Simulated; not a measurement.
# Ho4Tl4, a composed functional: a self-consistent calculation at fixed positions

Program: an electronic-structure code (development build), plane waves with its own PAW datasets. The cell is disordered. It was generated, and needn't be a real material.

## Input

Lengths are in Å, energies in eV and positions fractional. Keys for the starting density, mixing and convergence are left out.

```yaml
crystal:
  lattice:
    - [7.054118, 1.00208, -0.01306]
    - [1.205598, 5.633561, -1.554837]
    - [1.483642, 0.411624, 5.748262]
  atoms:
    - { symbol: Ho, position: [0.70455, 0.040361, 0.902208] }
    - { symbol: Ho, position: [0.798804, 0.471527, 0.442418] }
    - { symbol: Ho, position: [0.256283, 0.146344, 0.40967] }
    - { symbol: Ho, position: [0.554235, 0.618943, 0.066217] }
    - { symbol: Tl, position: [0.695943, 0.011653, 0.407069] }
    - { symbol: Tl, position: [0.09695, 0.721837, 0.490277] }
    - { symbol: Tl, position: [0.03266, 0.684224, 0.054275] }
    - { symbol: Tl, position: [0.386461, 0.480756, 0.687115] }
kpoints:
  mp_grid: { grid: [3, 4, 3], shift: [0.5, 0.5, 0.5] }
magnetization:
  spin_polarized: false
scf:
  occupations: { method: fermi_dirac, width: 0.0197 }
  lower_state_search: "off"
hamiltonian:
  pseudopotentials: { kind: paw }
  xc:
    exchange: { pbe: { weight: 1.0, kappa: 1.14, mu: 0.1877 } }
    correlation: lyp
basis:
  ecutwfc: 420
```

## Result

- Free energy: -90613.8661 eV per cell, -11326.7333 eV per atom (its zero depends on the PAW datasets)
- Energy extrapolated to zero smearing: -90613.7917 eV per cell
- Valence electrons: 136
- k-points at the start of the run: 18
- Spin: not polarised

Electrons near each atom are the smooth valence density's integral over a sphere (radii in Å: Ho 1.40, Tl 1.40). The spheres may overlap, only waves up to 11 Å⁻¹ are summed, and the values aren't ionic charges.

| Atom | Electrons |
|---|---|
| Ho 1 | 19.10 |
| Ho 2 | 19.12 |
| Ho 3 | 19.08 |
| Ho 4 | 19.09 |
| Tl 5 | 11.67 |
| Tl 6 | 11.62 |
| Tl 7 | 11.58 |
| Tl 8 | 11.65 |

Long-wave Fourier components of the smooth valence density, as its integral over the cell times exp(-iG·r), in electrons:

| h k l | d, Å | Re | Im |
|---|---|---|---|
| 1 0 0 | 6.361 | -10.1 | 17.9 |
| 0 0 1 | 5.583 | -14.4 | -13.2 |
| 0 1 0 | 5.458 | -8.60 | 8.30 |
| 1 1 0 | 5.259 | -2.66 | 11.5 |
| 1 0 1 | 5.083 | -17.0 | 9.92 |
| 0 1 -1 | 4.484 | -0.35 | 18.9 |
| 1 1 1 | 3.891 | -9.72 | 24.5 |
| 1 1 -1 | 3.768 | 35.9 | 1.53 |
| 1 0 -1 | 3.654 | -13.9 | 19.9 |
| 1 -1 1 | 3.570 | -13.0 | 24.5 |
| 1 -1 0 | 3.527 | 3.57 | -4.34 |
| 0 1 1 | 3.502 | 5.13 | 21.1 |
| 2 1 0 | 3.368 | -10.6 | 15.6 |
| 2 0 1 | 3.249 | 25.1 | -15.8 |

This state isn't known to be the ground state.
